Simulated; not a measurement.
# Be5Os, r2SCAN0: a self-consistent calculation at fixed positions

Program: an electronic-structure code (development build), plane waves with its own PAW datasets. The cell is a known structure type with other elements put in, then strained and with its atoms displaced. It was generated, and needn't be a real material.

## Input

Lengths are in Å, energies in eV and positions fractional. Keys for the starting density, mixing and convergence are left out.

```yaml
crystal:
  lattice:
    - [-0.116655, 2.976229, 2.97512]
    - [2.879068, -0.061911, 2.920376]
    - [2.814396, 2.856813, 0.002761]
  atoms:
    - { symbol: Be, position: [0.623434, 0.617592, 0.623042] }
    - { symbol: Be, position: [0.124602, 0.606531, 0.654788] }
    - { symbol: Be, position: [0.649233, 0.600314, 0.139418] }
    - { symbol: Be, position: [0.611619, 0.116174, 0.618633] }
    - { symbol: Os, position: [0.965341, 0.056553, 0.005432], spin: 2.0 }
    - { symbol: Be, position: [0.244249, 0.252871, 0.25586] }
kpoints:
  mp_grid: { grid: [5, 5, 5], shift: [0, 0, 0] }
magnetization:
  spin_polarized: true
scf:
  occupations: { method: fermi_dirac }
hamiltonian:
  pseudopotentials: { kind: paw }
  xc: r2scan0
basis:
  ecutwfc: 500
```

## Result

- Free energy: -11860.5655 eV per cell, -1976.7609 eV per atom (its zero depends on the PAW datasets)
- Energy extrapolated to zero smearing: -11860.5543 eV per cell
- Valence electrons: 26
- k-points at the start of the run: 63
- Spin: collinear, with every site's spin moment under 0.01 μB

Electrons near each atom are the smooth valence density's integral over a sphere (radii in Å: Be 1.31, Os 1.40). The spheres may overlap, only waves up to 11 Å⁻¹ are summed, and the values aren't ionic charges.

| Atom | Electrons |
|---|---|
| Be 1 | 2.80 |
| Be 2 | 2.80 |
| Be 3 | 2.94 |
| Be 4 | 2.90 |
| Os 5 | 15.36 |
| Be 6 | 2.24 |

Long-wave Fourier components of the smooth valence density, as its integral over the cell times exp(-iG·r), in electrons:

| h k l | d, Å | Re | Im |
|---|---|---|---|
| 1 0 0 | 3.498 | 9.10 | 2.81 |
| 0 1 0 | 3.413 | 8.31 | -3.42 |
| 1 1 1 | 3.317 | 8.80 | -2.14 |
| 0 0 1 | 3.313 | 8.93 | 0.08 |
| 1 1 0 | 2.946 | 8.18 | -1.28 |
| 1 0 1 | 2.943 | 8.65 | 1.64 |
| 0 1 1 | 2.901 | 7.47 | -3.36 |
| 1 -1 0 | 2.133 | 4.82 | 3.02 |
| 2 1 1 | 2.102 | 5.62 | 0.26 |
| 1 0 -1 | 2.084 | 5.33 | 1.33 |
| 0 1 -1 | 2.063 | 5.10 | -1.66 |
| 1 2 1 | 2.050 | 4.57 | -2.66 |
| 1 1 2 | 2.005 | 5.00 | -1.02 |
| 2 0 1 | 1.816 | 3.78 | 1.62 |

This state isn't known to be the ground state.
